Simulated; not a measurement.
# Fe6HSr2Ni, a composed functional: a self-consistent calculation at fixed positions

Program: an electronic-structure code (development build), plane waves with its own PAW datasets. The cell is a known structure type with other elements put in, at an estimated volume. It was generated, and needn't be a real material.

## Input

Lengths are in Å, energies in eV and positions fractional. Keys for the starting density, mixing and convergence are left out.

```yaml
crystal:
  lattice:
    - [0.0, 5.729822, 0.0]
    - [5.729822, 0.0, 0.0]
    - [2.864911, 2.864911, -4.079525]
  atoms:
    - { symbol: Fe, position: [0.227, 0.289, 0.0] }
    - { symbol: Fe, position: [0.289, 0.773, 0.0] }
    - { symbol: Fe, position: [0.773, 0.711, 0.0] }
    - { symbol: Fe, position: [0.711, 0.227, 0.0] }
    - { symbol: Fe, position: [0.255, 0.255, 0.49] }
    - { symbol: Fe, position: [0.745, 0.745, 0.51] }
    - { symbol: H, position: [0.5, 0.5, 0.0] }
    - { symbol: Sr, position: [0.75, 0.25, 0.5] }
    - { symbol: Sr, position: [0.25, 0.75, 0.5] }
    - { symbol: Ni, position: [0.0, 0.0, 0.0] }
kpoints:
  mp_grid: { grid: [4, 4, 5], shift: [0.0, 0.0, 0.5] }
magnetization:
  spin_polarized: false
scf:
  occupations: { method: fermi_dirac }
  lower_state_search: "off"
hamiltonian:
  pseudopotentials: { kind: paw }
  xc: { exchange: r2scan, correlation: pbe }
basis:
  ecutwfc: 500
```

## Result

- Free energy: -39865.8158 eV per cell, -3986.5816 eV per atom (its zero depends on the PAW datasets)
- Energy extrapolated to zero smearing: -39865.5639 eV per cell
- Valence electrons: 135
- k-points at the start of the run: 42
- Spin: not polarised

Electrons near each atom are the smooth valence density's integral over a sphere (radii in Å: Fe 1.40, H 0.66, Sr 1.40, Ni 1.38). The spheres may overlap, only waves up to 11 Å⁻¹ are summed, and the values aren't ionic charges.

| Atom | Electrons |
|---|---|
| Fe 1 | 15.82 |
| Fe 2 | 15.82 |
| Fe 3 | 15.82 |
| Fe 4 | 15.82 |
| Fe 5 | 15.85 |
| Fe 6 | 15.85 |
| H 7 | 0.64 |
| Sr 8 | 8.46 |
| Sr 9 | 8.46 |
| Ni 10 | 19.22 |

Long-wave Fourier components of the smooth valence density, as its integral over the cell times exp(-iG·r), in electrons:

| h k l | d, Å | Re | Im |
|---|---|---|---|
| 0 1 0 | 4.689 | 11.5 | 0.00 |
| 0 1 1 | 4.689 | 11.5 | 0.00 |
| 1 0 0 | 4.689 | 11.5 | 0.00 |
| 1 0 1 | 4.689 | 11.5 | 0.00 |
| 0 0 1 | 4.080 | 29.8 | 0.00 |
| 1 1 1 | 4.052 | 27.9 | 0.00 |
| 1 -1 0 | 4.052 | 27.9 | 0.00 |
| 1 1 0 | 2.875 | -1.16 | 0.00 |
| 1 1 2 | 2.875 | -1.17 | 0.00 |
| 1 -1 1 | 2.875 | -1.16 | 0.00 |
| 1 -1 -1 | 2.875 | -1.16 | 0.00 |
| 0 2 1 | 2.865 | 3.85 | 0.00 |
| 2 0 1 | 2.865 | 3.85 | 0.00 |
| 0 1 2 | 2.457 | 11.6 | 0.00 |

This state isn't known to be the ground state.
